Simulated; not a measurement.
# CaF6Hg, r2SCAN: a self-consistent calculation at fixed positions

Program: an electronic-structure code (development build), plane waves with its own PAW datasets. The cell is a known structure type with other elements put in, then strained and with its atoms displaced. It was generated, and needn't be a real material.

## Input

Lengths are in Å, energies in eV and positions fractional. Keys for the starting density, mixing and convergence are left out.

```yaml
crystal:
  lattice:
    - [2.755274, 4.483168, -0.021139]
    - [-2.600049, 4.393549, -0.116958]
    - [-2.562002, 1.359928, 4.979678]
  atoms:
    - { symbol: Ca, position: [0.495071, 0.987117, 0.513727] }
    - { symbol: F, position: [0.247393, 0.836267, 0.802115] }
    - { symbol: F, position: [0.92684, 0.430197, 0.799605] }
    - { symbol: F, position: [0.646753, 0.133456, 0.784119] }
    - { symbol: F, position: [0.719835, 0.174604, 0.210175] }
    - { symbol: F, position: [0.108575, 0.506787, 0.223676] }
    - { symbol: F, position: [0.388267, 0.857727, 0.218886] }
    - { symbol: Hg, position: [0.024345, 0.992265, 0.003887] }
kpoints:
  mp_grid: { grid: [4, 5, 4], shift: [0.0, 0.5, 0.0] }
magnetization:
  spin_polarized: false
scf:
  occupations: { method: fermi_dirac }
  lower_state_search: "off"
hamiltonian:
  pseudopotentials: { kind: paw }
  xc: r2scan
basis:
  ecutwfc: 500
```

## Result

- Free energy: -20505.6317 eV per cell, -2563.2040 eV per atom (its zero depends on the PAW datasets)
- Energy extrapolated to zero smearing: -20505.5020 eV per cell
- Valence electrons: 72
- k-points at the start of the run: 42
- Spin: not polarised

Electrons near each atom are the smooth valence density's integral over a sphere (radii in Å: Ca 1.40, F 0.96, Hg 1.40). The spheres may overlap, only waves up to 11 Å⁻¹ are summed, and the values aren't ionic charges.

| Atom | Electrons |
|---|---|
| Ca 1 | 8.51 |
| F 2 | 6.83 |
| F 3 | 6.80 |
| F 4 | 6.74 |
| F 5 | 6.69 |
| F 6 | 6.70 |
| F 7 | 6.78 |
| Hg 8 | 19.61 |

Long-wave Fourier components of the smooth valence density, as its integral over the cell times exp(-iG·r), in electrons:

| h k l | d, Å | Re | Im |
|---|---|---|---|
| 0 0 1 | 5.046 | 18.1 | -0.24 |
| 1 0 0 | 4.468 | 8.95 | -2.87 |
| 1 1 0 | 4.292 | 11.2 | -2.44 |
| 0 1 1 | 4.270 | 10.4 | 1.26 |
| 0 1 0 | 3.958 | 23.5 | -1.13 |
| 1 0 -1 | 3.938 | 25.0 | -3.79 |
| 1 1 1 | 3.775 | 25.2 | -0.22 |
| 1 0 1 | 2.959 | 14.9 | -0.06 |
| 1 1 -1 | 2.924 | 15.5 | -2.49 |
| 0 1 2 | 2.835 | 14.9 | 1.03 |
| 1 -1 -1 | 2.675 | 1.57 | -1.33 |
| 2 1 0 | 2.627 | -0.50 | -1.54 |
| 0 1 -1 | 2.570 | 5.00 | -1.45 |
| 1 2 1 | 2.550 | 2.87 | -1.59 |

This state isn't known to be the ground state.
